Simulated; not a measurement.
# BaF3H, B3LYP: a self-consistent calculation at fixed positions

Program: an electronic-structure code (development build), plane waves with its own PAW datasets. The cell is a known structure type with other elements put in, at an estimated volume. It was generated, and needn't be a real material.

## Input

Lengths are in Å, energies in eV and positions fractional. Keys for the starting density, mixing and convergence are left out.

```yaml
crystal:
  lattice:
    - [4.146439, 0.0, 0.0]
    - [0.0, 4.146439, 0.0]
    - [0.0, 0.0, 4.146439]
  atoms:
    - { symbol: Ba, position: [0.5, 0.5, 0.5] }
    - { symbol: F, position: [0.5, 0.0, 0.0] }
    - { symbol: F, position: [0.0, 0.5, 0.0] }
    - { symbol: F, position: [0.0, 0.0, 0.5] }
    - { symbol: H, position: [0.0, 0.0, 0.0] }
kpoints:
  mp_grid: { grid: [3, 3, 3], shift: [0, 0, 0] }
magnetization:
  spin_polarized: false
scf:
  occupations: { method: fermi_dirac }
hamiltonian:
  pseudopotentials: { kind: paw }
  xc: b3lyp
basis:
  ecutwfc: 420
```

## Result

The hybrid ran on the mesh above. Its free energy and density were then corrected to a 4×4×4 mesh, by adding the change that a BLYP run showed between the two meshes.

- Free energy: -8417.1809 eV per cell, -1683.4362 eV per atom (its zero depends on the PAW datasets)
- Valence electrons: 32
- k-points at the start of the run: 4
- Spin: not polarised

Electrons near each atom are the smooth valence density's integral over a sphere (radii in Å: Ba 1.40, F 0.96, H 0.66). The spheres may overlap, only waves up to 11 Å⁻¹ are summed, and the values aren't ionic charges.

| Atom | Electrons |
|---|---|
| Ba 1 | 7.26 |
| F 2 | 6.66 |
| F 3 | 6.66 |
| F 4 | 6.66 |
| H 5 | 0.22 |

Long-wave Fourier components of the smooth valence density, as its integral over the cell times exp(-iG·r), in electrons:

| h k l | d, Å | Re | Im |
|---|---|---|---|
| 0 0 1 | 4.146 | 1.45 | 0.00 |
| 0 1 0 | 4.146 | 1.45 | 0.00 |
| 1 0 0 | 4.146 | 1.45 | 0.00 |
| 0 1 1 | 2.932 | -1.86 | 0.00 |
| 0 1 -1 | 2.932 | -1.86 | 0.00 |
| 1 0 1 | 2.932 | -1.86 | 0.00 |
| 1 0 -1 | 2.932 | -1.86 | 0.00 |
| 1 1 0 | 2.932 | -1.86 | 0.00 |
| 1 -1 0 | 2.932 | -1.86 | 0.00 |
| 1 1 1 | 2.394 | -16.1 | 0.00 |
| 1 1 -1 | 2.394 | -16.1 | 0.00 |
| 1 -1 1 | 2.394 | -16.1 | 0.00 |
| 1 -1 -1 | 2.394 | -16.1 | 0.00 |
| 0 0 2 | 2.073 | 13.7 | 0.00 |

This state isn't known to be the ground state.
